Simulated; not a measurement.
# Ba3As4Li4, r2SCAN: a self-consistent calculation at fixed positions

Program: an electronic-structure code (development build), plane waves with its own PAW datasets. The cell is strained, with displaced atoms. It was generated, and needn't be a real material.

## Input

Lengths are in Å, energies in eV and positions fractional. Keys for the starting density, mixing and convergence are left out.

```yaml
crystal:
  lattice:
    - [0.052494, 7.464266, 0.094896]
    - [4.643677, 0.034419, -0.009147]
    - [2.363297, 3.645874, -7.946115]
  atoms:
    - { symbol: Ba, position: [0.006741, 0.039083, 0.977968] }
    - { symbol: Ba, position: [0.616776, 0.147448, 0.739208] }
    - { symbol: Ba, position: [0.369001, 0.921923, 0.249563] }
    - { symbol: As, position: [0.680159, 0.462604, 0.01689] }
    - { symbol: As, position: [0.331357, 0.435757, 0.002763] }
    - { symbol: As, position: [0.216703, 0.17843, 0.560078] }
    - { symbol: As, position: [0.791316, 0.749652, 0.40527] }
    - { symbol: Li, position: [0.621096, 0.331372, 0.341329] }
    - { symbol: Li, position: [0.014298, 0.312296, 0.372752] }
    - { symbol: Li, position: [0.379248, 0.656717, 0.610821] }
    - { symbol: Li, position: [0.979268, 0.662884, 0.657477] }
kpoints:
  mp_grid: { grid: [3, 4, 3], shift: [0.5, 0.5, 0.5] }
magnetization:
  spin_polarized: false
scf:
  occupations: { method: fermi_dirac }
  lower_state_search: "off"
hamiltonian:
  pseudopotentials: { kind: paw }
  xc: r2scan
basis:
  ecutwfc: 500
```

## Result

- Free energy: -38183.3670 eV per cell, -3471.2152 eV per atom (its zero depends on the PAW datasets)
- Energy extrapolated to zero smearing: -38183.3608 eV per cell
- Valence electrons: 102
- k-points at the start of the run: 18
- Spin: not polarised

Electrons near each atom are the smooth valence density's integral over a sphere (radii in Å: Ba 1.40, As 1.40, Li 1.40). The spheres may overlap, only waves up to 11 Å⁻¹ are summed, and the values aren't ionic charges.

| Atom | Electrons |
|---|---|
| Ba 1 | 7.38 |
| Ba 2 | 7.38 |
| Ba 3 | 7.45 |
| As 4 | 14.09 |
| As 5 | 14.11 |
| As 6 | 14.10 |
| As 7 | 14.03 |
| Li 8 | 2.65 |
| Li 9 | 2.64 |
| Li 10 | 2.60 |
| Li 11 | 2.53 |

Long-wave Fourier components of the smooth valence density, as its integral over the cell times exp(-iG·r), in electrons:

| h k l | d, Å | Re | Im |
|---|---|---|---|
| 0 0 1 | 7.987 | 3.95 | -3.63 |
| 1 0 0 | 6.828 | -8.14 | -0.41 |
| 1 0 1 | 6.695 | -5.90 | 2.63 |
| 0 1 1 | 4.464 | -7.76 | -6.33 |
| 0 1 0 | 4.454 | -8.08 | -10.1 |
| 1 0 -1 | 4.388 | -17.2 | 0.66 |
| 1 0 2 | 4.282 | -14.6 | -0.11 |
| 0 0 2 | 3.994 | 29.8 | 0.72 |
| 1 1 1 | 3.968 | 22.4 | 9.39 |
| 1 -1 0 | 3.917 | 27.5 | -11.8 |
| 2 0 1 | 3.731 | 16.7 | 4.44 |
| 1 1 0 | 3.568 | -6.39 | -2.91 |
| 1 -1 -1 | 3.541 | 0.35 | 2.99 |
| 1 1 2 | 3.539 | -3.24 | -7.85 |

This state isn't known to be the ground state.
